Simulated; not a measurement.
# O6V2Sm2, PBE: a self-consistent calculation at fixed positions

Program: an electronic-structure code (development build), plane waves with its own PAW datasets. The cell is strained, with displaced atoms. It was generated, and needn't be a real material.

## Input

Lengths are in Å, energies in eV and positions fractional. Keys for the starting density, mixing and convergence are left out.

```yaml
crystal:
  lattice:
    - [3.701546, 0.023824, -3.869729]
    - [-0.074856, 3.87122, -0.09868]
    - [3.834899, -0.173536, 4.003082]
  atoms:
    - { symbol: O, position: [0.267658, 0.499478, 0.267497] }
    - { symbol: O, position: [0.747549, 0.470897, 0.789563] }
    - { symbol: O, position: [0.279882, 0.541675, 0.730002] }
    - { symbol: O, position: [0.762268, 0.544342, 0.242157] }
    - { symbol: O, position: [0.003545, 0.007487, 0.480156] }
    - { symbol: O, position: [0.517929, 0.993569, 0.043093] }
    - { symbol: V, position: [0.980293, 0.516786, 0.519617] }
    - { symbol: V, position: [0.473211, 0.513783, 0.016538] }
    - { symbol: Sm, position: [0.994129, 0.985727, 0.972451] }
    - { symbol: Sm, position: [0.497008, 0.939703, 0.481316] }
kpoints:
  mp_grid: { grid: [4, 5, 3], shift: [0.5, 0.5, 0.5] }
magnetization:
  spin_polarized: true
scf:
  occupations: { method: cold, width: 0.0136 }
hamiltonian:
  pseudopotentials: { kind: paw }
  xc: pbe
basis:
  ecutwfc: 420
```

## Result

- Free energy: -25729.7637 eV per cell, -2572.9764 eV per atom (its zero depends on the PAW datasets)
- Energy extrapolated to zero smearing: -25729.7637 eV per cell
- Valence electrons: 94
- k-points at the start of the run: 30
- Spin: collinear
- Total spin moment of the cell: about 14.0 μB

Electrons near each atom are the smooth valence density's integral over a sphere (radii in Å: O 0.95, V 1.40, Sm 1.40). The spheres may overlap, only waves up to 11 Å⁻¹ are summed, and the values aren't ionic charges. The spin moments are the program's own, from other spheres that don't overlap.

| Atom | Electrons | Spin moment, μB |
|---|---|---|
| O 1 | 5.75 | -0.02 |
| O 2 | 5.72 | -0.02 |
| O 3 | 5.76 | -0.03 |
| O 4 | 5.75 | -0.03 |
| O 5 | 5.72 | -0.02 |
| O 6 | 5.74 | -0.02 |
| V 7 | 13.20 | 1.15 |
| V 8 | 13.72 | 0.87 |
| Sm 9 | 13.72 | 5.44 |
| Sm 10 | 13.79 | 5.31 |

Long-wave Fourier components of the smooth valence density, as the integral over the cell of the density times exp(-iG·r), in electrons:

| h k l | d, Å | Re | Im |
|---|---|---|---|
| 0 0 1 | 5.530 | 0.08 | -1.47 |
| 1 0 0 | 5.350 | -1.20 | 0.41 |
| 1 0 -1 | 3.931 | -7.24 | -4.04 |
| 0 1 0 | 3.865 | -8.20 | 8.57 |
| 1 0 1 | 3.764 | -7.64 | 6.24 |
| 0 1 -1 | 3.266 | -1.03 | -1.46 |
| 1 1 0 | 3.143 | 2.41 | -1.98 |
| 1 -1 0 | 3.123 | 0.88 | 3.86 |
| 0 1 1 | 3.079 | 1.23 | -3.76 |
| 1 1 -1 | 2.827 | 22.7 | -1.48 |
| 0 0 2 | 2.765 | 22.1 | 1.44 |
| 1 -1 1 | 2.749 | 22.8 | -2.42 |
| 1 -1 -1 | 2.690 | 20.5 | 0.00 |
| 2 0 0 | 2.675 | 22.0 | 7.12 |

This state isn't known to be the ground state. An open f shell has many self-consistent states, and a run often ends in a higher one.
